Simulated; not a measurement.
# Ca4Cl6Li2H2, a composed functional: a self-consistent calculation at fixed positions

Program: an electronic-structure code (development build), plane waves with its own PAW datasets. The cell is a known structure type with other elements put in, then strained and with its atoms displaced. It was generated, and needn't be a real material.

## Input

Lengths are in Å, energies in eV and positions fractional. Keys for the starting density, mixing and convergence are left out.

```yaml
crystal:
  lattice:
    - [8.164209, -0.02051, 0.035634]
    - [-0.02051, 8.028233, -0.09506]
    - [0.019593, -0.052266, 4.495345]
  atoms:
    - { symbol: Ca, position: [0.176984, 0.6767, 0.506005] }
    - { symbol: Ca, position: [0.309572, 0.179536, 0.512755] }
    - { symbol: Ca, position: [0.824175, 0.310619, 0.482929] }
    - { symbol: Ca, position: [0.681528, 0.816015, 0.504283] }
    - { symbol: Cl, position: [0.653226, 0.155127, 0.009668] }
    - { symbol: Cl, position: [0.876716, 0.641531, 0.015173] }
    - { symbol: Cl, position: [0.363049, 0.857361, 0.988033] }
    - { symbol: Cl, position: [0.142647, 0.346815, 0.973056] }
    - { symbol: Cl, position: [0.006783, 0.500305, 0.984306] }
    - { symbol: Cl, position: [0.502303, 0.989673, 0.989004] }
    - { symbol: Li, position: [0.997715, 0.988769, 0.019611] }
    - { symbol: Li, position: [0.487618, 0.49524, 0.000493] }
    - { symbol: H, position: [0.998476, 0.986191, 0.499406] }
    - { symbol: H, position: [0.491408, 0.492522, 0.494245] }
kpoints:
  mp_grid: { grid: [3, 3, 4], shift: [0.0, 0.0, 0.5] }
magnetization:
  spin_polarized: false
scf:
  occupations: { method: fermi_dirac }
  lower_state_search: "off"
hamiltonian:
  pseudopotentials: { kind: paw }
  xc: { exchange: r2scan, correlation: pbe }
basis:
  ecutwfc: 500
```

## Result

- Free energy: -14212.2242 eV per cell, -1015.1589 eV per atom (its zero depends on the PAW datasets)
- Energy extrapolated to zero smearing: -14212.0795 eV per cell
- Valence electrons: 90
- k-points at the start of the run: 18
- Spin: not polarised

Electrons near each atom are the smooth valence density's integral over a sphere (radii in Å: Ca 1.40, Cl 1.28, Li 1.40, H 0.66). The spheres may overlap, only waves up to 11 Å⁻¹ are summed, and the values aren't ionic charges.

| Atom | Electrons |
|---|---|
| Ca 1 | 8.37 |
| Ca 2 | 8.36 |
| Ca 3 | 8.36 |
| Ca 4 | 8.36 |
| Cl 5 | 6.79 |
| Cl 6 | 7.34 |
| Cl 7 | 7.36 |
| Cl 8 | 7.11 |
| Cl 9 | 8.46 |
| Cl 10 | 8.08 |
| Li 11 | 2.38 |
| Li 12 | 2.36 |
| H 13 | 0.57 |
| H 14 | 0.56 |

Long-wave Fourier components of the smooth valence density, as its integral over the cell times exp(-iG·r), in electrons:

| h k l | d, Å | Re | Im |
|---|---|---|---|
| 1 0 0 | 8.164 | 1.71 | -0.73 |
| 0 1 0 | 8.027 | 0.00 | -0.19 |
| 1 -1 0 | 5.738 | -19.3 | 1.42 |
| 1 1 0 | 5.710 | -19.0 | 0.35 |
| 0 0 1 | 4.494 | 3.88 | 1.24 |
| 2 0 0 | 4.082 | -5.83 | -0.28 |
| 0 2 0 | 4.013 | -8.11 | 0.26 |
| 0 1 -1 | 3.961 | -0.04 | 0.06 |
| 1 0 1 | 3.952 | 2.41 | -0.51 |
| 1 0 -1 | 3.923 | -2.95 | 0.42 |
| 0 1 1 | 3.883 | -0.23 | 0.01 |
| 2 -1 0 | 3.646 | -5.52 | -2.25 |
| 2 1 0 | 3.631 | 2.86 | 2.78 |
| 1 -2 0 | 3.609 | 4.27 | 0.51 |

This state isn't known to be the ground state.
